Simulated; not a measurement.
# Li2V4O8, PBE +U: a self-consistent calculation at fixed positions

Program: an electronic-structure code (development build), plane waves with its own PAW datasets. The cell is a known structure type with other elements put in, at an estimated volume. It was generated, and needn't be a real material.

## Input

Lengths are in Å, energies in eV and positions fractional. Keys for the starting density, mixing and convergence are left out.

```yaml
crystal:
  lattice:
    - [0.0, 4.13009122, 4.13009122]
    - [4.13009122, 0.0, 4.13009122]
    - [4.13009122, 4.13009122, 0.0]
  atoms:
    - { symbol: Li, position: [0.125, 0.125, 0.125] }
    - { symbol: Li, position: [0.875, 0.875, 0.875] }
    - { symbol: V, position: [0.5, 0.5, 0.5], spin: 2.0 }
    - { symbol: V, position: [0.0, 0.5, 0.5], spin: 2.0 }
    - { symbol: V, position: [0.5, 0.5, 0.0], spin: 2.0 }
    - { symbol: V, position: [0.5, 0.0, 0.5], spin: 2.0 }
    - { symbol: O, position: [0.2644, 0.2644, 0.2644] }
    - { symbol: O, position: [0.2932, 0.7356, 0.7356] }
    - { symbol: O, position: [0.2644, 0.2644, 0.7068] }
    - { symbol: O, position: [0.7356, 0.2932, 0.7356] }
    - { symbol: O, position: [0.7068, 0.2644, 0.2644] }
    - { symbol: O, position: [0.7356, 0.7356, 0.7356] }
    - { symbol: O, position: [0.2644, 0.7068, 0.2644] }
    - { symbol: O, position: [0.7356, 0.7356, 0.2932] }
kpoints:
  mp_grid: { grid: [4, 4, 4], shift: [0.0, 0.0, 0.0] }
magnetization:
  spin_polarized: true
scf:
  occupations: { method: fermi_dirac }
hamiltonian:
  pseudopotentials: { kind: paw }
  xc: pbe
  hubbard: { projectors: atomic, sites: [{ species: V, l: d, u_eff: 5.66 }] }
basis:
  ecutwfc: 420
```

## Result

- Free energy: -16589.1980 eV per cell, -1184.9427 eV per atom (its zero depends on the PAW datasets)
- Energy extrapolated to zero smearing: -16589.1916 eV per cell
- Valence electrons: 106
- k-points at the start of the run: 36 (the crystal's symmetry wasn't imposed)
- Spin: collinear
- Total spin moment of the cell: about 6.0 μB

Electrons near each atom are the smooth valence density's integral over a sphere (radii in Å: Li 1.40, V 1.40, O 0.95). The spheres may overlap, only waves up to 11 Å⁻¹ are summed, and the values aren't ionic charges. The spin moments are the program's own, from other spheres that don't overlap.

| Atom | Electrons | Spin moment, μB |
|---|---|---|
| Li 1 | 3.41 | 0.00 |
| Li 2 | 3.41 | 0.00 |
| V 3 | 13.34 | 1.50 |
| V 4 | 13.22 | 0.96 |
| V 5 | 13.22 | 0.96 |
| V 6 | 13.34 | 1.50 |
| O 7 | 5.80 | -0.04 |
| O 8 | 5.81 | -0.06 |
| O 9 | 5.81 | -0.06 |
| O 10 | 5.80 | -0.04 |
| O 11 | 5.81 | -0.06 |
| O 12 | 5.80 | -0.04 |
| O 13 | 5.80 | -0.04 |
| O 14 | 5.81 | -0.06 |

Long-wave Fourier components of the smooth valence density, as its integral over the cell times exp(-iG·r), in electrons:

| h k l | d, Å | Re | Im |
|---|---|---|---|
| 0 0 1 | 4.769 | -23.5 | 0.00 |
| 0 1 0 | 4.769 | -23.4 | 0.00 |
| 1 0 0 | 4.769 | -23.5 | 0.00 |
| 1 1 1 | 4.769 | 23.4 | 0.00 |
| 1 0 1 | 4.130 | 0.21 | 0.00 |
| 0 1 -1 | 2.920 | 4.94 | 0.00 |
| 1 0 -1 | 2.920 | 5.15 | 0.00 |
| 1 1 2 | 2.920 | -4.94 | 0.00 |
| 1 2 1 | 2.920 | -4.64 | 0.00 |
| 1 -1 0 | 2.920 | 4.94 | 0.00 |
| 2 1 1 | 2.920 | -4.94 | 0.00 |
| 0 1 2 | 2.490 | -14.9 | 0.00 |
| 0 2 1 | 2.490 | -15.4 | 0.00 |
| 1 0 2 | 2.490 | -15.3 | 0.00 |

This state isn't known to be the ground state.
